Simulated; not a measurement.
# CuS, r2SCAN: a self-consistent calculation at fixed positions

Program: an electronic-structure code (development build), plane waves with its own PAW datasets. The cell is a known structure type with other elements put in, at an estimated volume. It was generated, and needn't be a real material.

## Input

Lengths are in Å, energies in eV and positions fractional. Keys for the starting density, mixing and convergence are left out.

```yaml
crystal:
  lattice:
    - [0.0, 2.53149195, 2.53149195]
    - [2.53149195, 0.0, 2.53149195]
    - [2.53149195, 2.53149195, 0.0]
  atoms:
    - { symbol: Cu, position: [0.0, 0.0, 0.0], spin: 1.0 }
    - { symbol: S, position: [0.5, 0.5, 0.5] }
kpoints:
  mp_grid: { grid: [6, 6, 6], shift: [0.0, 0.0, 0.0] }
magnetization:
  spin_polarized: true
scf:
  occupations: { method: fermi_dirac, width: 0.059 }
hamiltonian:
  pseudopotentials: { kind: paw }
  xc: r2scan
basis:
  ecutwfc: 500
```

## Result

- Free energy: -7537.2405 eV per cell, -3768.6202 eV per atom (its zero depends on the PAW datasets)
- Energy extrapolated to zero smearing: -7537.2300 eV per cell
- Valence electrons: 25
- k-points at the start of the run: 16
- Spin: collinear
- Total spin moment of the cell: about 0.3 μB

Electrons near each atom are the smooth valence density's integral over a sphere (radii in Å: Cu 1.40, S 1.32). The spheres may overlap, only waves up to 11 Å⁻¹ are summed, and the values aren't ionic charges. The spin moments are the program's own, from other spheres that don't overlap.

| Atom | Electrons | Spin moment, μB |
|---|---|---|
| Cu 1 | 18.30 | 0.18 |
| S 2 | 5.30 | 0.14 |

Long-wave Fourier components of the smooth valence density, as its integral over the cell times exp(-iG·r), in electrons:

| h k l | d, Å | Re | Im |
|---|---|---|---|
| 0 1 0 | 2.923 | 11.9 | 0.00 |
| 1 0 0 | 2.923 | 11.9 | 0.00 |
| 1 1 1 | 2.923 | 11.9 | 0.00 |
| 0 0 1 | 2.923 | 11.9 | 0.00 |
| 0 1 1 | 2.531 | 15.1 | 0.00 |
| 1 0 1 | 2.531 | 15.1 | 0.00 |
| 1 1 0 | 2.531 | 15.1 | 0.00 |
| 1 -1 0 | 1.790 | 10.8 | 0.00 |
| 1 2 1 | 1.790 | 10.8 | 0.00 |
| 2 1 1 | 1.790 | 10.8 | 0.00 |
| 0 1 -1 | 1.790 | 10.8 | 0.00 |
| 1 0 -1 | 1.790 | 10.8 | 0.00 |
| 1 1 2 | 1.790 | 10.8 | 0.00 |
| 0 2 1 | 1.526 | 8.86 | 0.00 |

This state isn't known to be the ground state.
